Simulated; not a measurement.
# Sn2Au4Zn2, r2SCAN: a self-consistent calculation at fixed positions

Program: an electronic-structure code (development build), plane waves with its own PAW datasets. The cell is a known structure type with other elements put in, then strained and with its atoms displaced. It was generated, and needn't be a real material.

## Input

Lengths are in Å, energies in eV and positions fractional. Keys for the starting density, mixing and convergence are left out.

```yaml
crystal:
  lattice:
    - [-0.133229, 5.777816, 0.037744]
    - [5.527844, -0.133229, 0.039084]
    - [2.658223, 2.784549, -5.678266]
  atoms:
    - { symbol: Sn, position: [0.508045, 0.496505, 0.981085] }
    - { symbol: Sn, position: [0.255066, 0.77345, 0.496711] }
    - { symbol: Au, position: [0.372807, 0.378317, 0.749001] }
    - { symbol: Au, position: [0.625961, 0.127808, 0.262284] }
    - { symbol: Au, position: [0.877668, 0.872087, 0.74608] }
    - { symbol: Au, position: [0.093157, 0.632006, 0.247633] }
    - { symbol: Zn, position: [0.978877, 0.996468, 0.000175] }
    - { symbol: Zn, position: [0.759948, 0.26703, 0.497299] }
kpoints:
  mp_grid: { grid: [4, 4, 3], shift: [0.0, 0.5, 0.0] }
magnetization:
  spin_polarized: false
scf:
  occupations: { method: gaussian, width: 0.0235 }
  lower_state_search: "off"
hamiltonian:
  pseudopotentials: { kind: paw }
  xc: r2scan
basis:
  ecutwfc: 500
```

## Result

- Free energy: -71378.9932 eV per cell, -8922.3742 eV per atom (its zero depends on the PAW datasets)
- Energy extrapolated to zero smearing: -71378.9925 eV per cell
- Valence electrons: 128
- k-points at the start of the run: 24
- Spin: not polarised

Electrons near each atom are the smooth valence density's integral over a sphere (radii in Å: Sn 1.40, Au 1.40, Zn 1.40). The spheres may overlap, only waves up to 11 Å⁻¹ are summed, and the values aren't ionic charges.

| Atom | Electrons |
|---|---|
| Sn 1 | 12.65 |
| Sn 2 | 12.64 |
| Au 3 | 18.17 |
| Au 4 | 18.16 |
| Au 5 | 18.19 |
| Au 6 | 18.06 |
| Zn 7 | 11.56 |
| Zn 8 | 11.65 |

Long-wave Fourier components of the smooth valence density, as its integral over the cell times exp(-iG·r), in electrons:

| h k l | d, Å | Re | Im |
|---|---|---|---|
| 0 0 1 | 5.716 | -1.61 | 0.97 |
| 1 0 0 | 5.181 | 1.80 | 3.26 |
| 1 0 1 | 5.125 | 2.42 | -1.54 |
| 0 1 0 | 5.001 | -0.40 | 1.47 |
| 0 1 1 | 4.945 | -2.46 | -1.95 |
| 1 -1 0 | 4.088 | 0.41 | -4.94 |
| 1 1 1 | 3.900 | -0.20 | 6.00 |
| 1 -1 1 | 3.327 | 32.4 | 53.6 |
| 1 -1 -1 | 3.324 | 38.7 | -50.1 |
| 1 1 0 | 3.251 | 32.8 | 48.0 |
| 1 0 -1 | 3.200 | -1.60 | 2.90 |
| 1 1 2 | 3.193 | 34.7 | -48.2 |
| 1 0 2 | 3.160 | -2.58 | -3.78 |
| 0 1 -1 | 3.158 | -0.94 | 2.46 |

This state isn't known to be the ground state.
